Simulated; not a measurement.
# Ba3Sb2Cl2O5, PBE: a self-consistent calculation at fixed positions

Program: an electronic-structure code (development build), plane waves with its own PAW datasets. The cell is a slab in vacuum. It was generated, and needn't be a real material.

## Input

Lengths are in Å, energies in eV and positions fractional. Keys for the starting density, mixing and convergence are left out.

```yaml
crystal:
  lattice:
    - [4.222683, 0.0, 0.0]
    - [2.052258, 12.248452, 0.0]
    - [0.0, 0.0, 20.09113332]
  atoms:
    - { symbol: Ba, position: [0.456011, 0.053088, 0.5547815] }
    - { symbol: Ba, position: [0.296556, 0.365466, 0.52284989] }
    - { symbol: Ba, position: [0.597341, 0.744022, 0.58845266] }
    - { symbol: Sb, position: [0.064511, 0.86014, 0.46943314] }
    - { symbol: Sb, position: [0.913123, 0.177725, 0.43758024] }
    - { symbol: Cl, position: [0.166417, 0.623569, 0.49547881] }
    - { symbol: Cl, position: [0.78503, 0.41591, 0.41154734] }
    - { symbol: O, position: [0.047524, 0.875276, 0.57343995] }
    - { symbol: O, position: [0.568495, 0.837872, 0.47208111] }
    - { symbol: O, position: [0.861877, 0.236933, 0.53362046] }
    - { symbol: O, position: [0.391236, 0.203794, 0.43370545] }
    - { symbol: O, position: [0.982878, 0.018288, 0.45309007] }
kpoints:
  mp_grid: { grid: [4, 2, 1], shift: [0.0, 0.0, 0.0] }
magnetization:
  spin_polarized: false
scf:
  occupations: { method: fermi_dirac }
hamiltonian:
  pseudopotentials: { kind: paw }
  xc: pbe
basis:
  ecutwfc: 420
efield:
  axis: 3
  dipole_correction: true
```

## Result

- Free energy: -35821.7146 eV per cell, -2985.1429 eV per atom (its zero depends on the PAW datasets)
- Energy extrapolated to zero smearing: -35821.6672 eV per cell
- Valence electrons: 104
- k-points at the start of the run: 6
- Spin: not polarised

Electrons near each atom are the smooth valence density's integral over a sphere (radii in Å: Ba 1.40, Sb 1.40, Cl 1.28, O 0.95). The spheres may overlap, only waves up to 11 Å⁻¹ are summed, and the values aren't ionic charges.

| Atom | Electrons |
|---|---|
| Ba 1 | 7.32 |
| Ba 2 | 7.38 |
| Ba 3 | 7.38 |
| Sb 4 | 13.32 |
| Sb 5 | 13.30 |
| Cl 6 | 6.19 |
| Cl 7 | 6.18 |
| O 8 | 5.61 |
| O 9 | 5.65 |
| O 10 | 5.63 |
| O 11 | 5.62 |
| O 12 | 5.76 |

Long-wave Fourier components of the smooth valence density, as its integral over the cell times exp(-iG·r), in electrons:

| h k l | d, Å | Re | Im |
|---|---|---|---|
| 0 0 1 | 20.091 | -96.0 | -4.08 |
| 0 1 0 | 12.248 | 22.3 | -4.26 |
| 0 1 1 | 10.458 | -30.5 | 3.93 |
| 0 1 -1 | 10.458 | -11.6 | 3.86 |
| 0 0 2 | 10.046 | 75.2 | 8.40 |
| 0 1 2 | 7.767 | 32.5 | -1.68 |
| 0 1 -2 | 7.767 | 2.61 | -3.59 |
| 0 0 3 | 6.697 | -48.1 | -12.2 |
| 0 2 0 | 6.124 | -17.1 | 9.53 |
| 0 1 3 | 5.876 | -26.6 | -3.14 |
| 0 1 -3 | 5.876 | 2.47 | 3.72 |
| 0 2 1 | 5.858 | 14.4 | -9.65 |
| 0 2 -1 | 5.858 | 16.9 | -8.47 |
| 0 2 2 | 5.229 | -9.43 | 8.17 |

This state isn't known to be the ground state.
